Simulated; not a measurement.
# Ru3Na3O6, r2SCAN: a self-consistent calculation at fixed positions

Program: an electronic-structure code (development build), plane waves with its own PAW datasets. The cell is a slab in vacuum. It was generated, and needn't be a real material.

## Input

Lengths are in Å, energies in eV and positions fractional. Keys for the starting density, mixing and convergence are left out.

```yaml
crystal:
  lattice:
    - [2.981087, 0.0, 0.0]
    - [1.492259, 2.588259, 0.0]
    - [0.0, 0.0, 33.65826802]
  atoms:
    - { symbol: Ru, position: [0.219678, 0.168342, 0.40333487] }
    - { symbol: Ru, position: [0.853848, 0.863554, 0.56410134] }
    - { symbol: Ru, position: [0.53551, 0.513365, 0.72568749] }
    - { symbol: Na, position: [0.880066, 0.845866, 0.32108494] }
    - { symbol: Na, position: [0.546742, 0.522172, 0.48363504] }
    - { symbol: Na, position: [0.181782, 0.202147, 0.64677168] }
    - { symbol: O, position: [0.224886, 0.195996, 0.27431251] }
    - { symbol: O, position: [0.865397, 0.878473, 0.43510302] }
    - { symbol: O, position: [0.53665, 0.49046, 0.5948589] }
    - { symbol: O, position: [0.515014, 0.519437, 0.36836594] }
    - { symbol: O, position: [0.188892, 0.196864, 0.53041986] }
    - { symbol: O, position: [0.869493, 0.847369, 0.69181949] }
kpoints:
  mp_grid: { grid: [7, 7, 1], shift: [0.0, 0.5, 0.0] }
magnetization:
  spin_polarized: false
scf:
  occupations: { method: fermi_dirac }
hamiltonian:
  pseudopotentials: { kind: paw }
  xc: r2scan
basis:
  ecutwfc: 500
efield:
  axis: 3
  dipole_correction: true
```

## Result

- Free energy: -25542.3523 eV per cell, -2128.5294 eV per atom (its zero depends on the PAW datasets)
- Energy extrapolated to zero smearing: -25542.0905 eV per cell
- Valence electrons: 111
- k-points at the start of the run: 25
- Spin: not polarised

Electrons near each atom are the smooth valence density's integral over a sphere (radii in Å: Ru 1.40, Na 1.40, O 0.95). The spheres may overlap, only waves up to 11 Å⁻¹ are summed, and the values aren't ionic charges.

| Atom | Electrons |
|---|---|
| Ru 1 | 15.60 |
| Ru 2 | 15.72 |
| Ru 3 | 15.03 |
| Na 4 | 8.55 |
| Na 5 | 8.53 |
| Na 6 | 8.52 |
| O 7 | 5.21 |
| O 8 | 5.80 |
| O 9 | 5.81 |
| O 10 | 5.73 |
| O 11 | 5.77 |
| O 12 | 5.72 |

Long-wave Fourier components of the smooth valence density, as the integral over the cell of the density times exp(-iG·r), in electrons:

| h k l | d, Å | Re | Im |
|---|---|---|---|
| 0 0 1 | 33.658 | -71.7 | 8.41 |
| 0 0 2 | 16.829 | 3.26 | -0.86 |
| 0 0 3 | 11.219 | 20.1 | -9.28 |
| 0 0 4 | 8.415 | -1.58 | 2.17 |
| 0 0 5 | 6.732 | -3.84 | 14.2 |
| 0 0 6 | 5.610 | -16.5 | -17.3 |
| 0 0 7 | 4.808 | 25.3 | 6.53 |
| 0 0 8 | 4.207 | -7.46 | -0.19 |
| 0 0 9 | 3.740 | -8.43 | 3.58 |
| 0 0 10 | 3.366 | 3.76 | -2.37 |
| 0 0 11 | 3.060 | 3.06 | -10.6 |
| 0 0 12 | 2.805 | 4.59 | 22.1 |
| 0 0 13 | 2.589 | -13.1 | -18.2 |
| 0 1 0 | 2.588 | 0.30 | -1.39 |

This state isn't known to be the ground state.
